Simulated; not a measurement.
# PtMn3NBe2La2Br2, r2SCAN: a self-consistent calculation at fixed positions

Program: an electronic-structure code (development build), plane waves with its own PAW datasets. The cell is a stack of two films. It was generated, and needn't be a real material.

## Input

Lengths are in Å, energies in eV and positions fractional. Keys for the starting density, mixing and convergence are left out.

```yaml
crystal:
  lattice:
    - [4.089323, 0.042134, 0.153403]
    - [-0.042134, -4.069655, 0.013843]
    - [0.476962, -0.043042, 12.735706]
  atoms:
    - { symbol: Pt, position: [0.834253, 0.194522, 0.074638] }
    - { symbol: Mn, position: [0.318809, 0.190786, 0.227267], spin: 4.5 }
    - { symbol: Mn, position: [0.807817, 0.696943, 0.224936], spin: 4.5 }
    - { symbol: Mn, position: [0.316394, 0.721915, 0.071371], spin: 4.5 }
    - { symbol: "N", position: [0.319361, 0.706396, 0.22593] }
    - { symbol: Be, position: [0.172113, 0.650733, 0.650574] }
    - { symbol: Be, position: [0.699697, 0.147519, 0.648665] }
    - { symbol: La, position: [0.1905, 0.165627, 0.748198] }
    - { symbol: La, position: [0.688512, 0.660356, 0.550593] }
    - { symbol: Br, position: [0.185717, 0.154205, 0.425444] }
    - { symbol: Br, position: [0.672451, 0.648943, 0.875926] }
kpoints:
  mp_grid: { grid: [5, 5, 2], shift: [0.0, 0.0, 0.0] }
magnetization:
  spin_polarized: true
scf:
  occupations: { method: fermi_dirac }
hamiltonian:
  pseudopotentials: { kind: paw }
  xc: r2scan
basis:
  ecutwfc: 500
```

## Result

- Free energy: -42933.8520 eV per cell, -3903.0775 eV per atom (its zero depends on the PAW datasets)
- Energy extrapolated to zero smearing: -42933.7558 eV per cell
- Valence electrons: 108
- k-points at the start of the run: 26
- Spin: collinear
- Total spin moment of the cell: about 5.2 μB

Electrons near each atom are the smooth valence density's integral over a sphere (radii in Å: Pt 1.40, Mn 1.40, N 1.02, Be 1.31, La 1.40, Br 1.40). The spheres may overlap, only waves up to 11 Å⁻¹ are summed, and the values aren't ionic charges. The spin moments are the program's own, from other spheres that don't overlap.

| Atom | Electrons | Spin moment, μB |
|---|---|---|
| Pt 1 | 16.93 | 0.18 |
| Mn 2 | 14.47 | -3.42 |
| Mn 3 | 14.33 | 3.58 |
| Mn 4 | 14.21 | 3.59 |
| N 5 | 5.01 | -0.04 |
| Be 6 | 2.44 | 0.07 |
| Be 7 | 2.44 | 0.06 |
| La 8 | 8.58 | 0.04 |
| La 9 | 8.58 | 0.03 |
| Br 10 | 6.16 | 0.02 |
| Br 11 | 6.09 | 0.02 |

Long-wave Fourier components of the smooth valence density, as its integral over the cell times exp(-iG·r), in electrons:

| h k l | d, Å | Re | Im |
|---|---|---|---|
| 0 0 1 | 12.709 | 20.5 | -29.7 |
| 0 0 2 | 6.354 | -11.6 | -31.1 |
| 0 0 3 | 4.236 | -12.5 | -1.56 |
| 1 0 0 | 4.080 | -0.71 | -2.80 |
| 0 1 0 | 4.069 | 1.64 | 2.89 |
| 1 0 1 | 3.972 | -3.01 | 2.12 |
| 0 1 1 | 3.884 | 3.93 | -0.44 |
| 0 1 -1 | 3.866 | -1.79 | 2.29 |
| 1 0 -1 | 3.803 | 4.02 | 0.20 |
| 1 0 2 | 3.557 | 2.88 | 9.24 |
| 0 1 2 | 3.439 | 0.94 | 1.80 |
| 0 1 -2 | 3.414 | -4.18 | 2.93 |
| 1 0 -2 | 3.322 | -1.40 | 9.46 |
| 0 0 4 | 3.177 | 14.8 | -7.15 |

This state isn't known to be the ground state.
